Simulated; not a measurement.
# Cu3TiN, PBE with spin-orbit coupling: a self-consistent calculation at fixed positions

Program: an electronic-structure code (development build), plane waves with its own PAW datasets. The cell is a known structure type with other elements put in, at an estimated volume. It was generated, and needn't be a real material.

## Input

Lengths are in Å, energies in eV and positions fractional. Keys for the starting density, mixing and convergence are left out.

```yaml
crystal:
  lattice:
    - [3.859982, 0.0, 0.0]
    - [0.0, 3.859982, 0.0]
    - [0.0, 0.0, 3.859982]
  atoms:
    - { symbol: Cu, position: [0.0, 0.5, 0.5], spin: 1, spin_axis: [0.0, 0.0, 1.0] }
    - { symbol: Cu, position: [0.5, 0.0, 0.5], spin: 1, spin_axis: [0.0, 0.0, 1.0] }
    - { symbol: Cu, position: [0.5, 0.5, 0.0], spin: 1, spin_axis: [0.0, 0.0, 1.0] }
    - { symbol: Ti, position: [0.0, 0.0, 0.0], spin: 1, spin_axis: [0.0, 0.0, 1.0] }
    - { symbol: "N", position: [0.5, 0.5, 0.5] }
kpoints:
  mp_grid: { grid: [5, 5, 5], shift: [0.5, 0.5, 0.5] }
magnetization:
  noncollinear: true
  spin_orbit: true
scf:
  occupations: { method: cold, width: 0.228 }
hamiltonian:
  pseudopotentials: { kind: paw_fr }
  xc: pbe
basis:
  ecutwfc: 420
```

## Result

- Free energy: -22757.7940 eV per cell, -4551.5588 eV per atom (its zero depends on the PAW datasets)
- Energy extrapolated to zero smearing: -22757.7962 eV per cell
- Valence electrons: 74
- k-points at the start of the run: 18
- Spin: spinor wavefunctions
- Total spin moment of the cell: about (0.0, 0.0, 0.0) μB

Electrons near each atom are the smooth valence density's integral over a sphere (radii in Å: Cu 1.40, Ti 1.40, N 1.02). The spheres may overlap, only waves up to 11 Å⁻¹ are summed, and the values aren't ionic charges. The spin moments are the program's own, under a smooth weight round each atom that overlaps its neighbours', so an atom can show some of a neighbour's spin and they needn't add up to the total.

| Atom | Electrons | Spin moment (x, y, z), μB |
|---|---|---|
| Cu 1 | 19.23 | 0.00, 0.00, 0.00 |
| Cu 2 | 19.23 | 0.00, 0.00, 0.00 |
| Cu 3 | 19.23 | 0.00, 0.00, 0.00 |
| Ti 4 | 10.90 | 0.00, 0.00, 0.02 |
| N 5 | 4.96 | 0.00, 0.00, 0.00 |

Long-wave Fourier components of the smooth valence density, as its integral over the cell times exp(-iG·r), in electrons:

| h k l | d, Å | Re | Im |
|---|---|---|---|
| 0 0 1 | 3.860 | -11.2 | 0.00 |
| 0 1 0 | 3.860 | -11.2 | 0.00 |
| 1 0 0 | 3.860 | -11.2 | 0.00 |
| 0 1 1 | 2.729 | -4.15 | 0.00 |
| 0 1 -1 | 2.729 | -4.15 | 0.00 |
| 1 0 1 | 2.729 | -4.15 | 0.00 |
| 1 0 -1 | 2.729 | -4.15 | 0.00 |
| 1 1 0 | 2.729 | -4.15 | 0.00 |
| 1 -1 0 | 2.729 | -4.15 | 0.00 |
| 1 1 1 | 2.229 | 39.9 | 0.00 |
| 1 1 -1 | 2.229 | 39.9 | 0.00 |
| 1 -1 1 | 2.229 | 39.9 | 0.00 |
| 1 -1 -1 | 2.229 | 39.9 | 0.00 |
| 0 0 2 | 1.930 | 39.6 | 0.00 |

This state isn't known to be the ground state.
